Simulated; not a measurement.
# Ba2GeMgO6, PBE: a self-consistent calculation at fixed positions

Program: an electronic-structure code (development build), plane waves with its own PAW datasets. The cell is disordered. It was generated, and needn't be a real material.

## Input

Lengths are in Å, energies in eV and positions fractional. Keys for the starting density, mixing and convergence are left out.

```yaml
crystal:
  lattice:
    - [4.221544, -0.204228, -1.07016]
    - [-0.692837, 5.366658, 0.267549]
    - [0.701423, 1.994521, 5.887353]
  atoms:
    - { symbol: Ba, position: [0.666267, 0.85006, 0.583242] }
    - { symbol: Ge, position: [0.799074, 0.741555, 0.188545] }
    - { symbol: Mg, position: [0.486605, 0.102821, 0.012262] }
    - { symbol: O, position: [0.186159, 0.398295, 0.910171] }
    - { symbol: O, position: [0.118988, 0.154901, 0.74903] }
    - { symbol: O, position: [0.553921, 0.51116, 0.979058] }
    - { symbol: O, position: [0.993719, 0.093117, 0.000617] }
    - { symbol: O, position: [0.210841, 0.852667, 0.807294] }
    - { symbol: O, position: [0.9477, 0.616663, 0.963237] }
    - { symbol: Ba, position: [0.242876, 0.370822, 0.333141] }
kpoints:
  mp_grid: { grid: [4, 4, 3], shift: [0.0, 0.5, 0.5] }
magnetization:
  spin_polarized: false
scf:
  occupations: { method: fermi_dirac }
  lower_state_search: "off"
hamiltonian:
  pseudopotentials: { kind: paw }
  xc: pbe
total_charge: 2
basis:
  ecutwfc: 420
```

## Result

- Free energy: -21527.5393 eV per cell, -2152.7539 eV per atom (its zero depends on the PAW datasets)
- Energy extrapolated to zero smearing: -21527.4334 eV per cell
- Valence electrons: 78
- k-points at the start of the run: 24
- Spin: not polarised

Electrons near each atom are the smooth valence density's integral over a sphere (radii in Å: Ba 1.40, Ge 1.40, Mg 1.40, O 0.95). The spheres may overlap, only waves up to 11 Å⁻¹ are summed, and the values aren't ionic charges.

| Atom | Electrons |
|---|---|
| Ba 1 | 7.40 |
| Ge 2 | 13.31 |
| Mg 3 | 9.38 |
| O 4 | 5.51 |
| O 5 | 5.53 |
| O 6 | 5.60 |
| O 7 | 5.63 |
| O 8 | 5.50 |
| O 9 | 5.57 |
| Ba 10 | 7.44 |

Long-wave Fourier components of the smooth valence density, as its integral over the cell times exp(-iG·r), in electrons:

| h k l | d, Å | Re | Im |
|---|---|---|---|
| 0 0 1 | 5.846 | 26.5 | 0.73 |
| 0 1 0 | 5.026 | 2.49 | 5.14 |
| 0 1 1 | 4.648 | 3.64 | 4.64 |
| 1 0 0 | 4.273 | 4.87 | -0.18 |
| 1 0 -1 | 3.590 | -10.8 | -2.35 |
| 1 -1 0 | 3.517 | 17.9 | -2.02 |
| 1 -1 -1 | 3.511 | 2.88 | -3.43 |
| 1 0 1 | 3.325 | 14.4 | 2.36 |
| 0 1 -1 | 3.307 | -7.08 | -7.77 |
| 1 1 0 | 3.045 | -18.4 | 2.71 |
| 0 1 2 | 2.995 | 8.00 | -16.8 |
| 0 0 2 | 2.923 | 6.57 | 1.69 |
| 1 1 1 | 2.875 | 5.24 | 12.4 |
| 1 -1 1 | 2.681 | -0.62 | -15.2 |

This state isn't known to be the ground state.
